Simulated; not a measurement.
# S8K4Cd2, a composed functional: a self-consistent calculation at fixed positions

Program: an electronic-structure code (development build), plane waves with its own PAW datasets. The cell is a known structure type with other elements put in, at an estimated volume. It was generated, and needn't be a real material.

## Input

Lengths are in Å, energies in eV and positions fractional. Keys for the starting density, mixing and convergence are left out.

```yaml
crystal:
  lattice:
    - [0.0, 5.790956, 5.790956]
    - [5.790956, 0.0, 5.790956]
    - [5.790956, 5.790956, 0.0]
  atoms:
    - { symbol: S, position: [0.378, 0.378, 0.378] }
    - { symbol: S, position: [0.384, 0.872, 0.872] }
    - { symbol: S, position: [0.378, 0.378, 0.866] }
    - { symbol: S, position: [0.872, 0.384, 0.872] }
    - { symbol: S, position: [0.866, 0.378, 0.378] }
    - { symbol: S, position: [0.872, 0.872, 0.872] }
    - { symbol: S, position: [0.378, 0.866, 0.378] }
    - { symbol: S, position: [0.872, 0.872, 0.384] }
    - { symbol: K, position: [0.625, 0.625, 0.625] }
    - { symbol: K, position: [0.125, 0.625, 0.625] }
    - { symbol: K, position: [0.625, 0.625, 0.125] }
    - { symbol: K, position: [0.625, 0.125, 0.625] }
    - { symbol: Cd, position: [0.0, 0.0, 0.0] }
    - { symbol: Cd, position: [0.25, 0.25, 0.25] }
kpoints:
  mp_grid: { grid: [3, 3, 3], shift: [0.0, 0.0, 0.0] }
magnetization:
  spin_polarized: false
scf:
  occupations: { method: fermi_dirac, width: 0.0157 }
  lower_state_search: "off"
hamiltonian:
  pseudopotentials: { kind: paw }
  xc: { exchange: r2scan, correlation: pbesol }
basis:
  ecutwfc: 500
```

## Result

- Free energy: -30003.8238 eV per cell, -2143.1303 eV per atom (its zero depends on the PAW datasets)
- Energy extrapolated to zero smearing: -30003.8156 eV per cell
- Valence electrons: 124
- k-points at the start of the run: 4
- Spin: not polarised

Electrons near each atom are the smooth valence density's integral over a sphere (radii in Å: S 1.32, K 1.40, Cd 1.40). The spheres may overlap, only waves up to 11 Å⁻¹ are summed, and the values aren't ionic charges.

| Atom | Electrons |
|---|---|
| S 1 | 5.10 |
| S 2 | 5.10 |
| S 3 | 5.10 |
| S 4 | 5.10 |
| S 5 | 5.10 |
| S 6 | 5.10 |
| S 7 | 5.10 |
| S 8 | 5.10 |
| K 9 | 7.99 |
| K 10 | 7.99 |
| K 11 | 7.99 |
| K 12 | 7.99 |
| Cd 13 | 18.65 |
| Cd 14 | 18.65 |

Long-wave Fourier components of the smooth valence density, as its integral over the cell times exp(-iG·r), in electrons:

| h k l | d, Å | Re | Im |
|---|---|---|---|
| 0 0 1 | 6.687 | 6.37 | -6.37 |
| 0 1 0 | 6.687 | 6.37 | -6.37 |
| 1 0 0 | 6.687 | 6.37 | -6.37 |
| 1 1 1 | 6.687 | 6.37 | 6.37 |
| 0 1 -1 | 4.095 | 31.6 | 0.00 |
| 1 0 -1 | 4.095 | 31.6 | 0.00 |
| 1 1 2 | 4.095 | 31.6 | 0.00 |
| 1 2 1 | 4.095 | 31.6 | 0.00 |
| 1 -1 0 | 4.095 | 31.6 | 0.00 |
| 2 1 1 | 4.095 | 31.6 | 0.00 |
| 0 1 2 | 3.492 | 22.6 | 22.6 |
| 0 2 1 | 3.492 | 22.6 | 22.6 |
| 1 0 2 | 3.492 | 22.6 | 22.6 |
| 1 1 -1 | 3.492 | 22.6 | -22.6 |

This state isn't known to be the ground state.
